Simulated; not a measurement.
# Cl8K4, r2SCAN: a self-consistent calculation at fixed positions

Program: an electronic-structure code (development build), plane waves with its own PAW datasets. The cell is a known structure type with other elements put in, then strained and with its atoms displaced. It was generated, and needn't be a real material.

## Input

Lengths are in Å, energies in eV and positions fractional. Keys for the starting density, mixing and convergence are left out.

```yaml
crystal:
  lattice:
    - [6.921319, 0.045845, -0.087387]
    - [0.049631, 7.55653, 0.0429]
    - [-1.140382, 0.0335, 7.075131]
  atoms:
    - { symbol: Cl, position: [0.398825, 0.101812, 0.235182] }
    - { symbol: Cl, position: [0.573561, 0.647143, 0.29268] }
    - { symbol: Cl, position: [0.646902, 0.905031, 0.812786] }
    - { symbol: Cl, position: [0.38261, 0.400464, 0.722889] }
    - { symbol: K, position: [0.154113, 0.468257, 0.318144] }
    - { symbol: K, position: [0.795976, 0.934943, 0.185358] }
    - { symbol: K, position: [0.823876, 0.517813, 0.656559] }
    - { symbol: K, position: [0.204884, 0.043698, 0.866278] }
    - { symbol: Cl, position: [0.867293, 0.310009, 0.990152] }
    - { symbol: Cl, position: [0.090209, 0.738529, 0.523207] }
    - { symbol: Cl, position: [0.106474, 0.720348, 0.009166] }
    - { symbol: Cl, position: [0.942043, 0.220196, 0.482798] }
kpoints:
  mp_grid: { grid: [3, 3, 3], shift: [0.5, 0.5, 0.0] }
magnetization:
  spin_polarized: false
scf:
  occupations: { method: fermi_dirac }
  lower_state_search: "off"
hamiltonian:
  pseudopotentials: { kind: paw }
  xc: r2scan
basis:
  ecutwfc: 500
```

## Result

- Free energy: -14850.4710 eV per cell, -1237.5393 eV per atom (its zero depends on the PAW datasets)
- Energy extrapolated to zero smearing: -14850.0712 eV per cell
- Valence electrons: 92
- k-points at the start of the run: 14
- Spin: not polarised

Electrons near each atom are the smooth valence density's integral over a sphere (radii in Å: Cl 1.28, K 1.40). The spheres may overlap, only waves up to 11 Å⁻¹ are summed, and the values aren't ionic charges.

| Atom | Electrons |
|---|---|
| Cl 1 | 6.04 |
| Cl 2 | 6.04 |
| Cl 3 | 6.04 |
| Cl 4 | 5.99 |
| K 5 | 7.94 |
| K 6 | 7.89 |
| K 7 | 7.91 |
| K 8 | 7.86 |
| Cl 9 | 6.06 |
| Cl 10 | 6.11 |
| Cl 11 | 6.08 |
| Cl 12 | 6.12 |

Long-wave Fourier components of the smooth valence density, as its integral over the cell times exp(-iG·r), in electrons:

| h k l | d, Å | Re | Im |
|---|---|---|---|
| 0 1 0 | 7.556 | -2.14 | 1.87 |
| 0 0 1 | 7.060 | 1.02 | -2.05 |
| 1 0 0 | 6.819 | 13.3 | 0.04 |
| 1 0 -1 | 5.389 | -2.37 | -0.73 |
| 0 1 1 | 5.189 | 16.5 | -1.59 |
| 0 1 -1 | 5.129 | 11.3 | 2.58 |
| 1 1 0 | 5.100 | -7.71 | 0.79 |
| 1 -1 0 | 5.025 | -2.10 | 1.97 |
| 1 0 1 | 4.531 | -3.00 | 0.87 |
| 1 1 -1 | 4.393 | -7.28 | -2.61 |
| 1 -1 -1 | 4.381 | -12.9 | -3.08 |
| 1 1 1 | 3.916 | 8.02 | 2.98 |
| 1 -1 1 | 3.857 | 11.1 | -1.80 |
| 0 2 0 | 3.778 | 7.47 | 1.19 |

This state isn't known to be the ground state.
